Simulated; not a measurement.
# Os8Er4, PBE: a self-consistent calculation at fixed positions

Program: an electronic-structure code (development build), plane waves with its own PAW datasets. The cell is a known structure type with other elements put in, then strained and with its atoms displaced. It was generated, and needn't be a real material.

## Input

Lengths are in Å, energies in eV and positions fractional. Keys for the starting density, mixing and convergence are left out.

```yaml
crystal:
  lattice:
    - [5.192754, -0.008033, -0.014363]
    - [-2.603333, 4.503909, 0.019999]
    - [-0.023865, 0.024592, 8.668218]
  atoms:
    - { symbol: Os, position: [0.013971, 0.990565, 0.994529] }
    - { symbol: Os, position: [0.02056, 0.014326, 0.509845] }
    - { symbol: Os, position: [0.804394, 0.612482, 0.245734] }
    - { symbol: Os, position: [0.141104, 0.848449, 0.738641] }
    - { symbol: Os, position: [0.280314, 0.159298, 0.259031] }
    - { symbol: Os, position: [0.201858, 0.35013, 0.74863] }
    - { symbol: Os, position: [0.781088, 0.135039, 0.247067] }
    - { symbol: Os, position: [0.655522, 0.810308, 0.736095] }
    - { symbol: Er, position: [0.331279, 0.660917, 0.053677] }
    - { symbol: Er, position: [0.64579, 0.328274, 0.564692] }
    - { symbol: Er, position: [0.308559, 0.662466, 0.429989] }
    - { symbol: Er, position: [0.642553, 0.346107, 0.944635] }
kpoints:
  mp_grid: { grid: [4, 4, 2], shift: [0.0, 0.0, 0.5] }
magnetization:
  spin_polarized: false
scf:
  occupations: { method: fermi_dirac }
  lower_state_search: "off"
hamiltonian:
  pseudopotentials: { kind: paw }
  xc: pbe
basis:
  ecutwfc: 420
```

## Result

- Free energy: -139420.8238 eV per cell, -11618.4020 eV per atom (its zero depends on the PAW datasets)
- Energy extrapolated to zero smearing: -139419.8052 eV per cell
- Valence electrons: 216
- k-points at the start of the run: 16
- Spin: not polarised

Electrons near each atom are the smooth valence density's integral over a sphere (radii in Å: Os 1.40, Er 1.40). The spheres may overlap, only waves up to 11 Å⁻¹ are summed, and the values aren't ionic charges.

| Atom | Electrons |
|---|---|
| Os 1 | 15.08 |
| Os 2 | 15.33 |
| Os 3 | 15.12 |
| Os 4 | 15.42 |
| Os 5 | 15.24 |
| Os 6 | 15.31 |
| Os 7 | 15.12 |
| Os 8 | 15.29 |
| Er 9 | 20.24 |
| Er 10 | 20.30 |
| Er 11 | 20.26 |
| Er 12 | 20.29 |

Long-wave Fourier components of the smooth valence density, as its integral over the cell times exp(-iG·r), in electrons:

| h k l | d, Å | Re | Im |
|---|---|---|---|
| 0 0 1 | 8.668 | -1.38 | 0.94 |
| 1 -1 0 | 4.504 | 9.29 | -7.86 |
| 0 1 0 | 4.500 | -3.14 | -0.56 |
| 1 0 0 | 4.492 | -4.17 | -6.31 |
| 0 0 2 | 4.334 | 2.82 | -3.34 |
| 1 -1 -1 | 4.009 | -2.88 | -8.92 |
| 0 1 1 | 4.003 | -3.12 | 2.37 |
| 1 0 -1 | 3.991 | -2.14 | 2.89 |
| 1 0 1 | 3.985 | -2.70 | 1.04 |
| 0 1 -1 | 3.985 | -3.64 | 1.40 |
| 1 -1 1 | 3.984 | 7.90 | 8.39 |
| 1 -1 -2 | 3.135 | -12.1 | -1.59 |
| 0 1 2 | 3.131 | -11.3 | -2.99 |
| 1 0 -2 | 3.122 | -16.2 | -4.53 |

This state isn't known to be the ground state.
